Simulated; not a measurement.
# Sn8Ru2Li2, PBE: a self-consistent calculation at fixed positions

Program: an electronic-structure code (development build), plane waves with its own PAW datasets. The cell matches entry 1536686 of the Crystallography Open Database, at 1.015 times its volume per atom.

## Input

Lengths are in Å, energies in eV and positions fractional. Keys for the starting density, mixing and convergence are left out.

```yaml
crystal:
  lattice:
    - [0.0, 6.659935, 0.0]
    - [6.659935, 0.0, 0.0]
    - [3.329968, 3.329968, -5.613419]
  atoms:
    - { symbol: Sn, position: [0.70283, 0.52337, 0.2738] }
    - { symbol: Sn, position: [0.52337, 0.02337, 0.2738] }
    - { symbol: Sn, position: [0.02337, 0.20283, 0.2738] }
    - { symbol: Sn, position: [0.20283, 0.70283, 0.2738] }
    - { symbol: Sn, position: [0.79717, 0.29717, 0.7262] }
    - { symbol: Sn, position: [0.97663, 0.79717, 0.7262] }
    - { symbol: Sn, position: [0.47663, 0.97663, 0.7262] }
    - { symbol: Sn, position: [0.29717, 0.47663, 0.7262] }
    - { symbol: Ru, position: [0.25, 0.25, 0.5] }
    - { symbol: Ru, position: [0.75, 0.75, 0.5] }
    - { symbol: Li, position: [0.0, 0.0, 0.0] }
    - { symbol: Li, position: [0.5, 0.5, 0.0] }
kpoints:
  mp_grid: { grid: [3, 3, 3], shift: [0.0, 0.0, 0.0] }
magnetization:
  spin_polarized: false
scf:
  occupations: { method: fermi_dirac }
  lower_state_search: "off"
hamiltonian:
  pseudopotentials: { kind: paw }
  xc: pbe
basis:
  ecutwfc: 420
```

## Result

- Free energy: -60363.4198 eV per cell, -5030.2850 eV per atom (its zero depends on the PAW datasets)
- Energy extrapolated to zero smearing: -60363.3456 eV per cell
- Valence electrons: 150
- k-points at the start of the run: 6
- Spin: not polarised

Electrons near each atom are the smooth valence density's integral over a sphere (radii in Å: Sn 1.40, Ru 1.40, Li 1.40). The spheres may overlap, only waves up to 11 Å⁻¹ are summed, and the values aren't ionic charges.

| Atom | Electrons |
|---|---|
| Sn 1 | 12.28 |
| Sn 2 | 12.28 |
| Sn 3 | 12.28 |
| Sn 4 | 12.28 |
| Sn 5 | 12.28 |
| Sn 6 | 12.28 |
| Sn 7 | 12.28 |
| Sn 8 | 12.28 |
| Ru 9 | 15.18 |
| Ru 10 | 15.18 |
| Li 11 | 2.86 |
| Li 12 | 2.86 |

Long-wave Fourier components of the smooth valence density, as its integral over the cell times exp(-iG·r), in electrons:

| h k l | d, Å | Re | Im |
|---|---|---|---|
| 0 0 1 | 5.613 | -36.5 | 0.00 |
| 1 1 1 | 4.709 | 5.69 | 0.00 |
| 1 -1 0 | 4.709 | 5.69 | 0.00 |
| 1 1 0 | 3.608 | -15.2 | 0.00 |
| 1 -1 1 | 3.608 | -15.2 | 0.00 |
| 1 -1 -1 | 3.608 | -15.2 | 0.00 |
| 1 1 2 | 3.608 | -15.2 | 0.00 |
| 0 2 1 | 3.330 | -5.11 | 0.00 |
| 2 0 1 | 3.330 | -5.11 | 0.00 |
| 1 2 1 | 2.879 | 31.3 | 0.00 |
| 1 2 2 | 2.879 | 31.3 | 0.00 |
| 1 -2 0 | 2.879 | -31.3 | 0.00 |
| 2 1 1 | 2.879 | -31.3 | 0.00 |
| 2 1 2 | 2.879 | -31.3 | 0.00 |

This state isn't known to be the ground state.
